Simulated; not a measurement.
# O6ReInBa2, PBE with spin-orbit coupling: a self-consistent calculation at fixed positions

Program: an electronic-structure code (development build), plane waves with its own PAW datasets. The cell is a known structure type with other elements put in, at an estimated volume. It was generated, and needn't be a real material.

## Input

Lengths are in Å, energies in eV and positions fractional. Keys for the starting density, mixing and convergence are left out.

```yaml
crystal:
  lattice:
    - [0.0, 4.167226, 4.167226]
    - [4.167226, 0.0, 4.167226]
    - [4.167226, 4.167226, 0.0]
  atoms:
    - { symbol: O, position: [0.75, 0.25, 0.25] }
    - { symbol: O, position: [0.25, 0.75, 0.25] }
    - { symbol: O, position: [0.25, 0.75, 0.75] }
    - { symbol: O, position: [0.75, 0.25, 0.75] }
    - { symbol: O, position: [0.25, 0.25, 0.75] }
    - { symbol: O, position: [0.75, 0.75, 0.25] }
    - { symbol: Re, position: [0.0, 0.0, 0.0] }
    - { symbol: In, position: [0.5, 0.5, 0.5] }
    - { symbol: Ba, position: [0.25, 0.25, 0.25] }
    - { symbol: Ba, position: [0.75, 0.75, 0.75] }
kpoints:
  mp_grid: { grid: [4, 4, 4], shift: [0.0, 0.0, 0.0] }
magnetization:
  noncollinear: true
  spin_orbit: true
scf:
  occupations: { method: fermi_dirac }
hamiltonian:
  pseudopotentials: { kind: paw_fr }
  xc: pbe
basis:
  ecutwfc: 420
```

## Result

- Free energy: -31813.1384 eV per cell, -3181.3138 eV per atom (its zero depends on the PAW datasets)
- Energy extrapolated to zero smearing: -31813.0297 eV per cell
- Valence electrons: 84
- k-points at the start of the run: 8
- Spin: spinor wavefunctions, with every site's spin moment under 0.01 μB

Electrons near each atom are the smooth valence density's integral over a sphere (radii in Å: O 0.95, Re 1.40, In 1.40, Ba 1.40). The spheres may overlap, only waves up to 11 Å⁻¹ are summed, and the values aren't ionic charges.

| Atom | Electrons |
|---|---|
| O 1 | 5.67 |
| O 2 | 5.67 |
| O 3 | 5.67 |
| O 4 | 5.67 |
| O 5 | 5.67 |
| O 6 | 5.67 |
| Re 7 | 13.60 |
| In 8 | 11.97 |
| Ba 9 | 7.38 |
| Ba 10 | 7.38 |

Long-wave Fourier components of the smooth valence density, as its integral over the cell times exp(-iG·r), in electrons:

| h k l | d, Å | Re | Im |
|---|---|---|---|
| 0 0 1 | 4.812 | 1.29 | 0.00 |
| 0 1 0 | 4.812 | 1.29 | 0.00 |
| 1 0 0 | 4.812 | 1.29 | 0.00 |
| 1 1 1 | 4.812 | 1.29 | 0.00 |
| 0 1 1 | 4.167 | 19.4 | 0.00 |
| 1 0 1 | 4.167 | 19.4 | 0.00 |
| 1 1 0 | 4.167 | 19.4 | 0.00 |
| 0 1 -1 | 2.947 | 13.0 | 0.00 |
| 1 0 -1 | 2.947 | 13.0 | 0.00 |
| 1 1 2 | 2.947 | 13.0 | 0.00 |
| 1 2 1 | 2.947 | 13.0 | 0.00 |
| 1 -1 0 | 2.947 | 13.0 | 0.00 |
| 2 1 1 | 2.947 | 13.0 | 0.00 |
| 1 1 -1 | 2.513 | 0.14 | 0.00 |

A later search on this cell and these settings reached a state 15 meV per atom lower, so the state above isn't the ground state.
